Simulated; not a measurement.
# Ir4Ge4Ho4, r2SCAN: a self-consistent calculation at fixed positions

Program: an electronic-structure code (development build), plane waves with its own PAW datasets. The cell is a known structure type with other elements put in, then strained and with its atoms displaced. It was generated, and needn't be a real material.

## Input

Lengths are in Å, energies in eV and positions fractional. Keys for the starting density, mixing and convergence are left out.

```yaml
crystal:
  lattice:
    - [6.8162, 0.004697, -0.043748]
    - [0.002745, 4.023117, -0.035597]
    - [-0.050719, -0.07061, 7.95378]
  atoms:
    - { symbol: Ir, position: [0.137282, 0.221526, 0.075029] }
    - { symbol: Ir, position: [0.350189, 0.66836, 0.556336] }
    - { symbol: Ir, position: [0.623506, 0.281541, 0.475437] }
    - { symbol: Ir, position: [0.878466, 0.735214, 0.942312] }
    - { symbol: Ge, position: [0.274455, 0.214248, 0.395611] }
    - { symbol: Ge, position: [0.22394, 0.70142, 0.919737] }
    - { symbol: Ge, position: [0.740188, 0.281446, 0.128123] }
    - { symbol: Ge, position: [0.734795, 0.707084, 0.618375] }
    - { symbol: Ho, position: [0.050251, 0.270538, 0.638804] }
    - { symbol: Ho, position: [0.46206, 0.757485, 0.182626] }
    - { symbol: Ho, position: [0.575345, 0.242212, 0.826786] }
    - { symbol: Ho, position: [0.952737, 0.747126, 0.332898] }
kpoints:
  mp_grid: { grid: [3, 5, 3], shift: [0.0, 0.0, 0.0] }
magnetization:
  spin_polarized: false
scf:
  occupations: { method: fermi_dirac, width: 0.0295 }
  lower_state_search: standard
hamiltonian:
  pseudopotentials: { kind: paw }
  xc: r2scan
basis:
  ecutwfc: 500
```

## Result

- Free energy: -110323.5665 eV per cell, -9193.6305 eV per atom (its zero depends on the PAW datasets)
- Energy extrapolated to zero smearing: -110323.4521 eV per cell
- Valence electrons: 208
- k-points at the start of the run: 23
- Spin: not polarised

Electrons near each atom are the smooth valence density's integral over a sphere (radii in Å: Ir 1.40, Ge 1.40, Ho 1.40). The spheres may overlap, only waves up to 11 Å⁻¹ are summed, and the values aren't ionic charges.

| Atom | Electrons |
|---|---|
| Ir 1 | 16.08 |
| Ir 2 | 16.31 |
| Ir 3 | 16.40 |
| Ir 4 | 16.06 |
| Ge 5 | 13.73 |
| Ge 6 | 13.48 |
| Ge 7 | 13.26 |
| Ge 8 | 13.70 |
| Ho 9 | 19.17 |
| Ho 10 | 19.09 |
| Ho 11 | 19.07 |
| Ho 12 | 19.05 |

Long-wave Fourier components of the smooth valence density, as its integral over the cell times exp(-iG·r), in electrons:

| h k l | d, Å | Re | Im |
|---|---|---|---|
| 0 0 1 | 7.952 | -6.20 | -3.24 |
| 1 0 0 | 6.816 | 0.06 | 1.38 |
| 1 0 -1 | 5.208 | 11.5 | 2.13 |
| 1 0 1 | 5.143 | -0.76 | 1.96 |
| 0 1 0 | 4.023 | -14.5 | -1.56 |
| 0 0 2 | 3.976 | 16.9 | -9.06 |
| 0 1 -1 | 3.615 | -4.89 | 13.8 |
| 0 1 1 | 3.564 | 17.8 | -1.64 |
| 1 1 0 | 3.466 | 2.39 | 2.23 |
| 1 -1 0 | 3.462 | 0.75 | -7.62 |
| 1 0 -2 | 3.454 | 3.09 | -10.5 |
| 1 0 2 | 3.416 | 8.08 | -7.98 |
| 2 0 0 | 3.408 | 0.76 | -9.52 |
| 1 1 -1 | 3.203 | 16.2 | 1.16 |

This state isn't known to be the ground state.
